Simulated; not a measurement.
# Sr4Si2S8, a composed functional: a self-consistent calculation at fixed positions

Program: an electronic-structure code (development build), plane waves with its own PAW datasets. The cell is a known structure type with other elements put in, at an estimated volume. It was generated, and needn't be a real material.

## Input

Lengths are in Å, energies in eV and positions fractional. Keys for the starting density, mixing and convergence are left out.

```yaml
crystal:
  lattice:
    - [6.546152, 0.0, 0.0]
    - [0.0, 6.61338, 0.0]
    - [-2.583693, 0.0, 7.816942]
  atoms:
    - { symbol: Sr, position: [0.71526, 0.25, 0.04825] }
    - { symbol: Sr, position: [0.28474, 0.75, 0.95175] }
    - { symbol: Sr, position: [0.77759, 0.25, 0.57195] }
    - { symbol: Sr, position: [0.22241, 0.75, 0.42805] }
    - { symbol: Si, position: [0.2807, 0.25, 0.204] }
    - { symbol: Si, position: [0.7193, 0.75, 0.796] }
    - { symbol: S, position: [0.114, 0.25, 0.9362] }
    - { symbol: S, position: [0.886, 0.75, 0.0638] }
    - { symbol: S, position: [0.0833, 0.25, 0.3663] }
    - { symbol: S, position: [0.9167, 0.75, 0.6337] }
    - { symbol: S, position: [0.4948, 0.999, 0.26449] }
    - { symbol: S, position: [0.5052, 0.499, 0.73551] }
    - { symbol: S, position: [0.5052, 0.001, 0.73551] }
    - { symbol: S, position: [0.4948, 0.501, 0.26449] }
kpoints:
  mp_grid: { grid: [3, 3, 3], shift: [0.0, 0.0, 0.5] }
magnetization:
  spin_polarized: false
scf:
  occupations: { method: fermi_dirac }
  lower_state_search: "off"
hamiltonian:
  pseudopotentials: { kind: paw }
  xc: { exchange: r2scan, correlation: pbesol }
basis:
  ecutwfc: 500
```

## Result

- Free energy: -22825.5252 eV per cell, -1630.3947 eV per atom (its zero depends on the PAW datasets)
- Energy extrapolated to zero smearing: -22825.5252 eV per cell
- Valence electrons: 96
- k-points at the start of the run: 10
- Spin: not polarised

Electrons near each atom are the smooth valence density's integral over a sphere (radii in Å: Sr 1.40, Si 1.40, S 1.32). The spheres may overlap, only waves up to 11 Å⁻¹ are summed, and the values aren't ionic charges.

| Atom | Electrons |
|---|---|
| Sr 1 | 8.01 |
| Sr 2 | 8.01 |
| Sr 3 | 7.96 |
| Sr 4 | 7.96 |
| Si 5 | 4.12 |
| Si 6 | 4.12 |
| S 7 | 5.48 |
| S 8 | 5.48 |
| S 9 | 5.50 |
| S 10 | 5.50 |
| S 11 | 5.54 |
| S 12 | 5.54 |
| S 13 | 5.54 |
| S 14 | 5.54 |

Long-wave Fourier components of the smooth valence density, as its integral over the cell times exp(-iG·r), in electrons:

| h k l | d, Å | Re | Im |
|---|---|---|---|
| 0 0 1 | 7.817 | 3.64 | 0.00 |
| 1 0 0 | 6.215 | -5.69 | 0.00 |
| 1 0 -1 | 5.839 | 6.18 | 0.00 |
| 0 1 1 | 5.049 | -5.88 | 0.00 |
| 0 1 -1 | 5.049 | 5.88 | 0.00 |
| 1 1 0 | 4.529 | 12.0 | 0.00 |
| 1 -1 0 | 4.529 | -12.0 | 0.00 |
| 1 1 -1 | 4.377 | -2.19 | 0.00 |
| 1 -1 -1 | 4.377 | 2.19 | 0.00 |
| 1 0 1 | 4.258 | -9.12 | 0.00 |
| 0 0 2 | 3.909 | 3.80 | 0.00 |
| 1 0 -2 | 3.907 | -3.53 | 0.00 |
| 1 1 1 | 3.580 | -2.62 | 0.00 |
| 1 -1 1 | 3.580 | 2.62 | 0.00 |

This state isn't known to be the ground state.
